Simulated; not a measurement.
# F6MnRb2Na, PBE: a self-consistent calculation at fixed positions

Program: an electronic-structure code (development build), plane waves with its own PAW datasets. The cell is a slab in vacuum. It was generated, and needn't be a real material.

## Input

Lengths are in Å, energies in eV and positions fractional. Keys for the starting density, mixing and convergence are left out.

```yaml
crystal:
  lattice:
    - [5.996567, 0.0, 0.0]
    - [0.062513, 8.481526, 0.0]
    - [0.0, 0.0, 18.72803813]
  atoms:
    - { symbol: F, position: [0.649383, 0.115348, 0.4552292] }
    - { symbol: F, position: [0.611109, 0.624309, 0.46496914] }
    - { symbol: Mn, position: [0.373222, 0.626106, 0.53936297], spin: 4.5 }
    - { symbol: Rb, position: [0.854475, 0.38382, 0.54090275] }
    - { symbol: Rb, position: [0.872346, 0.879707, 0.54279422] }
    - { symbol: F, position: [0.100622, 0.113537, 0.45386495] }
    - { symbol: F, position: [0.356019, 0.850407, 0.54155961] }
    - { symbol: F, position: [0.157539, 0.618758, 0.46912839] }
    - { symbol: F, position: [0.36475, 0.406821, 0.54613506] }
    - { symbol: Na, position: [0.352479, 0.130516, 0.54403282] }
kpoints:
  mp_grid: { grid: [3, 2, 1], shift: [0.5, 0.5, 0.0] }
magnetization:
  spin_polarized: true
  magnetic_field: -15.48
scf:
  occupations: { method: fermi_dirac }
hamiltonian:
  pseudopotentials: { kind: paw }
  xc: pbe
efield:
  axis: 3
  dipole_correction: true
basis:
  ecutwfc: 420
```

## Result

- Free energy: -16773.1460 eV per cell, -1677.3146 eV per atom (its zero depends on the PAW datasets)
- Energy extrapolated to zero smearing: -16773.0819 eV per cell
- Valence electrons: 84
- k-points at the start of the run: 3
- Spin: collinear
- Total spin moment of the cell: about -5.1 μB

Electrons near each atom are the smooth valence density's integral over a sphere (radii in Å: F 0.96, Mn 1.40, Rb 1.40, Na 1.40). The spheres may overlap, only waves up to 11 Å⁻¹ are summed, and the values aren't ionic charges. The spin moments are the program's own, from other spheres that don't overlap.

| Atom | Electrons | Spin moment, μB |
|---|---|---|
| F 1 | 6.53 | -0.28 |
| F 2 | 6.63 | -0.12 |
| Mn 3 | 14.90 | -3.23 |
| Rb 4 | 7.44 | 0.00 |
| Rb 5 | 7.44 | 0.00 |
| F 6 | 6.53 | -0.27 |
| F 7 | 6.69 | -0.04 |
| F 8 | 6.66 | -0.12 |
| F 9 | 6.71 | -0.04 |
| Na 10 | 8.27 | 0.00 |

Long-wave Fourier components of the smooth valence density, as the integral over the cell of the density times exp(-iG·r), in electrons:

| h k l | d, Å | Re | Im |
|---|---|---|---|
| 0 0 1 | 18.728 | -80.3 | 7.05 |
| 0 0 2 | 9.364 | 69.8 | -12.9 |
| 0 1 0 | 8.482 | -5.42 | 6.16 |
| 0 1 1 | 7.726 | 3.47 | -8.49 |
| 0 1 -1 | 7.726 | 7.27 | -3.73 |
| 0 1 2 | 6.286 | -1.79 | 10.3 |
| 0 1 -2 | 6.286 | -8.69 | 1.64 |
| 0 0 3 | 6.243 | -54.4 | 16.8 |
| 1 0 0 | 5.996 | -13.5 | -15.4 |
| 1 0 1 | 5.711 | 17.4 | 11.3 |
| 1 0 -1 | 5.711 | 8.67 | 18.5 |
| 1 0 2 | 5.050 | -20.0 | -6.48 |
| 1 0 -2 | 5.050 | -3.25 | -20.1 |
| 0 1 3 | 5.028 | 0.62 | -11.3 |

This state isn't known to be the ground state.
